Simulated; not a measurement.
# PtCoF6, r2SCAN +U: a self-consistent calculation at fixed positions

Program: an electronic-structure code (development build), plane waves with its own PAW datasets. The cell matches entry 1536613 of the Crystallography Open Database, at 1.041 times its volume per atom.

## Input

Lengths are in Å, energies in eV and positions fractional. Keys for the starting density, mixing and convergence are left out.

```yaml
crystal:
  lattice:
    - [2.53404897, 1.46303824, 4.66602546]
    - [-2.53404897, 1.46303824, 4.66602546]
    - [0.0, -2.92606635, 4.66602546]
  atoms:
    - { symbol: Pt, position: [0.0, 0.0, 0.0] }
    - { symbol: Co, position: [0.5, 0.5, 0.5], spin: -1.91 }
    - { symbol: F, position: [0.236, 0.64, 0.875] }
    - { symbol: F, position: [0.875, 0.236, 0.64] }
    - { symbol: F, position: [0.64, 0.875, 0.236] }
    - { symbol: F, position: [0.764, 0.36, 0.125] }
    - { symbol: F, position: [0.125, 0.764, 0.36] }
    - { symbol: F, position: [0.36, 0.125, 0.764] }
kpoints:
  mp_grid: { grid: [4, 4, 4], shift: [0.0, 0.0, 0.0] }
magnetization:
  spin_polarized: true
scf:
  occupations: { method: tetrahedron }
  lower_state_search: "off"
hamiltonian:
  pseudopotentials: { kind: paw }
  xc: r2scan
  hubbard:
    projectors: all-electron-ortho-atomic
    sites: [{ species: Co, l: d, u_eff: 3.74 }]
basis:
  ecutwfc: 500
```

## Result

- Free energy: -22523.5040 eV per cell, -2815.4380 eV per atom (its zero depends on the PAW datasets)
- Valence electrons: 77
- Spin: collinear
- Total spin moment of the cell: about -3.0 μB

Electrons near each atom are the smooth valence density's integral over a sphere (radii in Å: Pt 1.40, Co 1.39, F 0.96). The spheres may overlap, only waves up to 11 Å⁻¹ are summed, and the values aren't ionic charges. The spin moments are the program's own, from other spheres that don't overlap.

| Atom | Electrons | Spin moment, μB |
|---|---|---|
| Pt 1 | 17.76 | -0.03 |
| Co 2 | 16.40 | -2.65 |
| F 3 | 6.78 | -0.02 |
| F 4 | 6.78 | -0.02 |
| F 5 | 6.78 | -0.02 |
| F 6 | 6.78 | -0.02 |
| F 7 | 6.78 | -0.02 |
| F 8 | 6.78 | -0.02 |

Eigenvalues of the Hubbard occupation matrices (spin up; spin down):

- Co 2 3d: 0.03 0.07 0.07 0.99 0.99; 0.99 0.99 1.00 1.00 1.00

Long-wave Fourier components of the smooth valence density, as its integral over the cell times exp(-iG·r), in electrons:

| h k l | d, Å | Re | Im |
|---|---|---|---|
| 1 1 1 | 4.666 | -0.25 | 0.00 |
| 0 0 1 | 4.188 | 1.20 | 0.00 |
| 0 1 0 | 4.188 | 1.20 | 0.00 |
| 1 0 0 | 4.188 | 1.20 | 0.00 |
| 0 1 1 | 3.718 | 31.5 | 0.00 |
| 1 0 1 | 3.718 | 31.5 | 0.00 |
| 1 1 0 | 3.718 | 31.5 | 0.00 |
| 1 1 2 | 2.736 | 16.5 | 0.00 |
| 1 2 1 | 2.736 | 16.5 | 0.00 |
| 2 1 1 | 2.736 | 16.5 | 0.00 |
| 0 1 -1 | 2.534 | 6.75 | 0.00 |
| 1 0 -1 | 2.534 | 6.75 | 0.00 |
| 1 -1 0 | 2.534 | 6.75 | 0.00 |
| 1 2 2 | 2.360 | -4.05 | 0.00 |

This state isn't known to be the ground state.
